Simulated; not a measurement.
# Pt2Ge4, r2SCAN: a self-consistent calculation at fixed positions

Program: an electronic-structure code (development build), plane waves with its own PAW datasets. The cell is strained, with displaced atoms. It was generated, and needn't be a real material.

## Input

Lengths are in Å, energies in eV and positions fractional. Keys for the starting density, mixing and convergence are left out.

```yaml
crystal:
  lattice:
    - [6.34568, -0.01854, -0.000661]
    - [-0.01729, 5.873272, -0.003168]
    - [-0.000311, -0.001598, 2.968503]
  atoms:
    - { symbol: Pt, position: [0.992222, 0.014212, 0.99018] }
    - { symbol: Pt, position: [0.49851, 0.486379, 0.510461] }
    - { symbol: Ge, position: [0.627215, 0.173434, 0.984984] }
    - { symbol: Ge, position: [0.379351, 0.823703, 0.003229] }
    - { symbol: Ge, position: [0.117899, 0.333504, 0.46552] }
    - { symbol: Ge, position: [0.867978, 0.669055, 0.486979] }
kpoints:
  mp_grid: { grid: [3, 3, 6], shift: [0.5, 0.0, 0.5] }
magnetization:
  spin_polarized: false
scf:
  occupations: { method: fermi_dirac }
  lower_state_search: "off"
hamiltonian:
  pseudopotentials: { kind: paw }
  xc: r2scan
basis:
  ecutwfc: 500
```

## Result

- Free energy: -42286.9475 eV per cell, -7047.8246 eV per atom (its zero depends on the PAW datasets)
- Energy extrapolated to zero smearing: -42286.9154 eV per cell
- Valence electrons: 92
- k-points at the start of the run: 27
- Spin: not polarised

Electrons near each atom are the smooth valence density's integral over a sphere (radii in Å: Pt 1.40, Ge 1.40). The spheres may overlap, only waves up to 11 Å⁻¹ are summed, and the values aren't ionic charges.

| Atom | Electrons |
|---|---|
| Pt 1 | 17.16 |
| Pt 2 | 17.23 |
| Ge 3 | 13.09 |
| Ge 4 | 12.90 |
| Ge 5 | 13.04 |
| Ge 6 | 12.94 |

Long-wave Fourier components of the smooth valence density, as the integral over the cell of the density times exp(-iG·r), in electrons:

| h k l | d, Å | Re | Im |
|---|---|---|---|
| 1 0 0 | 6.346 | -0.14 | 1.79 |
| 0 1 0 | 5.873 | -0.97 | -2.55 |
| 1 -1 0 | 4.323 | 12.1 | 1.81 |
| 1 1 0 | 4.298 | 12.7 | -0.12 |
| 2 0 0 | 3.173 | 23.0 | 1.31 |
| 0 0 1 | 2.969 | 0.20 | -0.76 |
| 0 2 0 | 2.937 | 0.13 | -0.14 |
| 2 -1 0 | 2.798 | 32.3 | 3.32 |
| 2 1 0 | 2.785 | -32.1 | -1.73 |
| 1 0 -1 | 2.689 | -4.53 | 2.58 |
| 1 0 1 | 2.689 | -7.58 | -2.32 |
| 1 -2 0 | 2.671 | -20.2 | 2.82 |
| 1 2 0 | 2.659 | 22.1 | -2.90 |
| 0 1 -1 | 2.651 | 36.0 | -1.75 |

This state isn't known to be the ground state.
